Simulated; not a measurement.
# O3MnLa, a composed functional: a self-consistent calculation at fixed positions

Program: an electronic-structure code (development build), plane waves with its own PAW datasets. The cell is a known structure type with other elements put in, at an estimated volume. It was generated, and needn't be a real material.

## Input

Lengths are in Å, energies in eV and positions fractional. Keys for the starting density, mixing and convergence are left out.

```yaml
crystal:
  lattice:
    - [3.894497, 0.0, 0.0]
    - [0.0, 3.894497, 0.0]
    - [0.0, 0.0, 3.894497]
  atoms:
    - { symbol: O, position: [0.5, 0.5, 0.0] }
    - { symbol: O, position: [0.0, 0.5, 0.5] }
    - { symbol: O, position: [0.5, 0.0, 0.5] }
    - { symbol: Mn, position: [0.5, 0.5, 0.5], spin: 4.5 }
    - { symbol: La, position: [0.0, 0.0, 0.0] }
kpoints:
  mp_grid: { grid: [3, 3, 3], shift: [0, 0, 0] }
magnetization:
  spin_polarized: true
scf:
  occupations: { method: fermi_dirac }
hamiltonian:
  pseudopotentials: { kind: paw }
  xc: { preset: r2scan0, exx: 0.179 }
basis:
  ecutwfc: 500
```

## Result

The hybrid ran on the mesh above. Its free energy and density were then corrected to a 5×5×5 mesh, by adding the change that an r2SCAN run showed between the two meshes.

- Free energy: -11879.3447 eV per cell, -2375.8689 eV per atom (its zero depends on the PAW datasets)
- Valence electrons: 44
- k-points at the start of the run: 4
- Spin: collinear
- Total spin moment of the cell: about 4.1 μB

Electrons near each atom are the smooth valence density's integral over a sphere (radii in Å: O 0.95, Mn 1.40, La 1.40). The spheres may overlap, only waves up to 11 Å⁻¹ are summed, and the values aren't ionic charges. The spin moments are the program's own, from other spheres that don't overlap.

| Atom | Electrons | Spin moment, μB |
|---|---|---|
| O 1 | 5.78 | -0.01 |
| O 2 | 5.78 | -0.01 |
| O 3 | 5.78 | -0.01 |
| Mn 4 | 15.47 | 3.47 |
| La 5 | 8.01 | 0.01 |

Long-wave Fourier components of the smooth valence density, as its integral over the cell times exp(-iG·r), in electrons:

| h k l | d, Å | Re | Im |
|---|---|---|---|
| 0 0 1 | 3.894 | -11.2 | 0.00 |
| 0 1 0 | 3.894 | -11.2 | 0.00 |
| 1 0 0 | 3.894 | -11.2 | 0.00 |
| 0 1 1 | 2.754 | 8.80 | 0.00 |
| 0 1 -1 | 2.754 | 8.80 | 0.00 |
| 1 0 1 | 2.754 | 8.80 | 0.00 |
| 1 0 -1 | 2.754 | 8.80 | 0.00 |
| 1 1 0 | 2.754 | 8.80 | 0.00 |
| 1 -1 0 | 2.754 | 8.80 | 0.00 |
| 1 1 1 | 2.248 | 4.39 | 0.00 |
| 1 1 -1 | 2.248 | 4.39 | 0.00 |
| 1 -1 1 | 2.248 | 4.39 | 0.00 |
| 1 -1 -1 | 2.248 | 4.39 | 0.00 |
| 0 0 2 | 1.947 | 17.3 | 0.00 |

This state isn't known to be the ground state.
